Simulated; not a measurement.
# Ca2Cu2O4, r2SCAN +U: a self-consistent calculation at fixed positions

Program: an electronic-structure code (development build), plane waves with its own PAW datasets. The cell matches entry 1525980 of the Crystallography Open Database, at 1.025 times its volume per atom.

## Input

Lengths are in Å, energies in eV and positions fractional. Keys for the starting density, mixing and convergence are left out.

```yaml
crystal:
  lattice:
    - [7.85770109, 0.0, 0.0]
    - [0.0, 3.92885055, 0.0]
    - [0.0, 0.0, 3.2372438]
  atoms:
    - { symbol: Ca, position: [0.25, 0.5, 0.5], spin: 0.0 }
    - { symbol: Ca, position: [0.75, 0.5, 0.5], spin: 0.0 }
    - { symbol: Cu, position: [0.0, 0.0, 0.0], spin: 1.0 }
    - { symbol: Cu, position: [0.5, 0.0, 0.0], spin: 1.0 }
    - { symbol: O, position: [0.0, 0.5, 0.0], spin: 0.0 }
    - { symbol: O, position: [0.5, 0.5, 0.0], spin: 0.0 }
    - { symbol: O, position: [0.25, 0.0, 0.0], spin: 0.0 }
    - { symbol: O, position: [0.75, 0.0, 0.0], spin: 0.0 }
kpoints:
  mp_grid: { grid: [3, 5, 6], shift: [0.5, 0.0, 0.0] }
magnetization:
  spin_polarized: true
scf:
  occupations: { method: fermi_dirac, width: 0.0421 }
hamiltonian:
  pseudopotentials: { kind: paw }
  xc: r2scan
  hubbard:
    projectors: all-electron-ortho-atomic
    sites: [{ species: Cu, l: d, u_eff: 1.67 }]
basis:
  ecutwfc: 500
```

## Result

- Free energy: -19184.7822 eV per cell, -2398.0978 eV per atom (its zero depends on the PAW datasets)
- Energy extrapolated to zero smearing: -19184.7789 eV per cell
- Valence electrons: 82
- k-points at the start of the run: 46 (the crystal's symmetry wasn't imposed)
- Spin: collinear
- Total spin moment of the cell: about 0.0 μB

Electrons near each atom are the smooth valence density's integral over a sphere (radii in Å: Ca 1.40, Cu 1.40, O 0.95). The spheres may overlap, only waves up to 11 Å⁻¹ are summed, and the values aren't ionic charges. The spin moments are the program's own, from other spheres that don't overlap.

| Atom | Electrons | Spin moment, μB |
|---|---|---|
| Ca 1 | 8.47 | 0.00 |
| Ca 2 | 8.47 | 0.00 |
| Cu 3 | 19.02 | 0.35 |
| Cu 4 | 19.02 | -0.35 |
| O 5 | 5.69 | 0.06 |
| O 6 | 5.69 | -0.06 |
| O 7 | 5.68 | 0.00 |
| O 8 | 5.68 | 0.00 |

Long-wave Fourier components of the smooth valence density, as its integral over the cell times exp(-iG·r), in electrons:

| h k l | d, Å | Re | Im |
|---|---|---|---|
| 0 1 0 | 3.929 | 18.2 | 0.00 |
| 2 0 0 | 3.929 | 18.2 | 0.00 |
| 0 0 1 | 3.237 | 36.9 | 0.00 |
| 2 1 0 | 2.778 | 21.2 | 0.00 |
| 2 -1 0 | 2.778 | 21.2 | 0.00 |
| 0 1 1 | 2.498 | 35.8 | 0.00 |
| 0 1 -1 | 2.498 | 35.8 | 0.00 |
| 2 0 1 | 2.498 | 35.8 | 0.00 |
| 2 0 -1 | 2.498 | 35.8 | 0.00 |
| 2 1 1 | 2.108 | 3.09 | 0.00 |
| 2 1 -1 | 2.108 | 3.09 | 0.00 |
| 2 -1 1 | 2.108 | 3.09 | 0.00 |
| 2 -1 -1 | 2.108 | 3.09 | 0.00 |
| 0 2 0 | 1.964 | 41.3 | 0.00 |

This state isn't known to be the ground state.
